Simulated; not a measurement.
# Sn4Pd4Gd4, PBE: a self-consistent calculation at fixed positions

Program: an electronic-structure code (development build), plane waves with its own PAW datasets. The cell is disordered. It was generated, and needn't be a real material.

## Input

Lengths are in Å, energies in eV and positions fractional. Keys for the starting density, mixing and convergence are left out.

```yaml
crystal:
  lattice:
    - [7.268219, 0.295436, -0.269136]
    - [-1.015763, 6.432823, 0.68752]
    - [0.248705, -0.892594, 5.57976]
  atoms:
    - { symbol: Sn, position: [0.712598, 0.879988, 0.119963] }
    - { symbol: Sn, position: [0.599055, 0.410199, 0.305881] }
    - { symbol: Sn, position: [0.984955, 0.696122, 0.447742] }
    - { symbol: Sn, position: [0.317157, 0.671134, 0.300735] }
    - { symbol: Pd, position: [0.928232, 0.309354, 0.318536] }
    - { symbol: Pd, position: [0.174138, 0.050935, 0.6119] }
    - { symbol: Pd, position: [0.936746, 0.614453, 0.002017] }
    - { symbol: Pd, position: [0.237511, 0.701327, 0.761784] }
    - { symbol: Gd, position: [0.440104, 0.360194, 0.83665] }
    - { symbol: Gd, position: [0.844964, 0.206129, 0.805195] }
    - { symbol: Gd, position: [0.626332, 0.779876, 0.618397] }
    - { symbol: Gd, position: [0.150082, 0.011192, 0.112458] }
kpoints:
  mp_grid: { grid: [3, 3, 3], shift: [0.5, 0.5, 0.0] }
magnetization:
  spin_polarized: false
scf:
  occupations: { method: fermi_dirac }
  lower_state_search: "off"
hamiltonian:
  pseudopotentials: { kind: paw }
  xc: pbe
basis:
  ecutwfc: 420
```

## Result

- Free energy: -89290.4506 eV per cell, -7440.8709 eV per atom (its zero depends on the PAW datasets)
- Energy extrapolated to zero smearing: -89288.8355 eV per cell
- Valence electrons: 200
- k-points at the start of the run: 14
- Spin: not polarised

Electrons near each atom are the smooth valence density's integral over a sphere (radii in Å: Sn 1.40, Pd 1.40, Gd 1.40). The spheres may overlap, only waves up to 11 Å⁻¹ are summed, and the values aren't ionic charges.

| Atom | Electrons |
|---|---|
| Sn 1 | 12.45 |
| Sn 2 | 12.46 |
| Sn 3 | 12.69 |
| Sn 4 | 12.50 |
| Pd 5 | 17.43 |
| Pd 6 | 17.42 |
| Pd 7 | 17.49 |
| Pd 8 | 17.53 |
| Gd 9 | 15.98 |
| Gd 10 | 16.00 |
| Gd 11 | 16.13 |
| Gd 12 | 16.07 |

Long-wave Fourier components of the smooth valence density, as its integral over the cell times exp(-iG·r), in electrons:

| h k l | d, Å | Re | Im |
|---|---|---|---|
| 1 0 0 | 7.227 | 25.7 | -2.52 |
| 0 1 0 | 6.491 | -6.07 | 17.3 |
| 0 0 1 | 5.646 | 1.31 | 4.89 |
| 1 -1 0 | 5.143 | -0.70 | -8.32 |
| 1 1 0 | 4.567 | 24.4 | -13.9 |
| 1 0 -1 | 4.463 | -8.16 | 16.5 |
| 1 0 1 | 4.437 | 17.5 | -6.34 |
| 0 1 -1 | 4.389 | -0.85 | -13.2 |
| 0 1 1 | 4.142 | -0.89 | 1.91 |
| 1 -1 1 | 3.885 | -4.37 | -4.23 |
| 1 -1 -1 | 3.725 | 3.82 | -10.8 |
| 1 1 -1 | 3.631 | 6.73 | 13.0 |
| 2 0 0 | 3.614 | -5.20 | -1.58 |
| 1 1 1 | 3.475 | -13.6 | 21.8 |

This state isn't known to be the ground state.
